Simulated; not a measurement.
# Na2OsC2O6, PBE: a self-consistent calculation at fixed positions

Program: an electronic-structure code (development build), plane waves with its own PAW datasets. The cell is a known structure type with other elements put in, then strained and with its atoms displaced. It was generated, and needn't be a real material.

## Input

Lengths are in Å, energies in eV and positions fractional. Keys for the starting density, mixing and convergence are left out.

```yaml
crystal:
  lattice:
    - [5.010595, -0.037887, -0.044388]
    - [-2.538109, 4.270666, 0.012329]
    - [-2.565353, 1.423576, 5.552003]
  atoms:
    - { symbol: Na, position: [0.18314, 0.810813, 0.588673] }
    - { symbol: Na, position: [0.805573, 0.199205, 0.407056] }
    - { symbol: Os, position: [0.003, 0.998939, 0.018287] }
    - { symbol: C, position: [0.40323, 0.579669, 0.229094] }
    - { symbol: C, position: [0.581638, 0.420246, 0.744411] }
    - { symbol: O, position: [0.715699, 0.705575, 0.241404] }
    - { symbol: O, position: [0.321375, 0.816528, 0.243422] }
    - { symbol: O, position: [0.219327, 0.324814, 0.199476] }
    - { symbol: O, position: [0.286503, 0.319266, 0.758923] }
    - { symbol: O, position: [0.704649, 0.205661, 0.774459] }
    - { symbol: O, position: [0.787805, 0.713492, 0.763891] }
kpoints:
  mp_grid: { grid: [4, 5, 3], shift: [0.0, 0.5, 0.0] }
magnetization:
  spin_polarized: false
scf:
  occupations: { method: fermi_dirac }
  lower_state_search: "off"
hamiltonian:
  pseudopotentials: { kind: paw }
  xc: pbe
basis:
  ecutwfc: 420
```

## Result

- Free energy: -18259.1650 eV per cell, -1659.9241 eV per atom (its zero depends on the PAW datasets)
- Energy extrapolated to zero smearing: -18259.1307 eV per cell
- Valence electrons: 78
- k-points at the start of the run: 31
- Spin: not polarised

Electrons near each atom are the smooth valence density's integral over a sphere (radii in Å: Na 1.40, Os 1.40, C 1.06, O 0.95). The spheres may overlap, only waves up to 11 Å⁻¹ are summed, and the values aren't ionic charges.

| Atom | Electrons |
|---|---|
| Na 1 | 8.33 |
| Na 2 | 8.33 |
| Os 3 | 15.34 |
| C 4 | 5.90 |
| C 5 | 5.40 |
| O 6 | 5.97 |
| O 7 | 5.82 |
| O 8 | 6.25 |
| O 9 | 5.91 |
| O 10 | 5.87 |
| O 11 | 5.96 |

Long-wave Fourier components of the smooth valence density, as its integral over the cell times exp(-iG·r), in electrons:

| h k l | d, Å | Re | Im |
|---|---|---|---|
| 0 0 1 | 5.532 | 3.96 | -1.43 |
| 1 -1 -1 | 4.217 | 8.06 | 1.50 |
| 1 0 0 | 4.134 | 8.80 | 0.09 |
| 0 1 0 | 4.123 | 8.40 | 0.50 |
| 1 0 -1 | 3.837 | 10.7 | -0.88 |
| 1 -1 0 | 3.829 | 11.1 | 0.78 |
| 0 1 1 | 3.776 | 10.6 | -2.73 |
| 1 -1 -2 | 3.021 | 2.00 | 3.75 |
| 0 1 -1 | 2.977 | 0.70 | 0.09 |
| 1 0 1 | 2.956 | 1.16 | -1.02 |
| 0 0 2 | 2.766 | -14.3 | -3.27 |
| 1 0 -2 | 2.647 | 30.2 | 1.19 |
| 1 -1 1 | 2.622 | 27.3 | 1.41 |
| 0 1 2 | 2.610 | 25.1 | -1.42 |

This state isn't known to be the ground state.
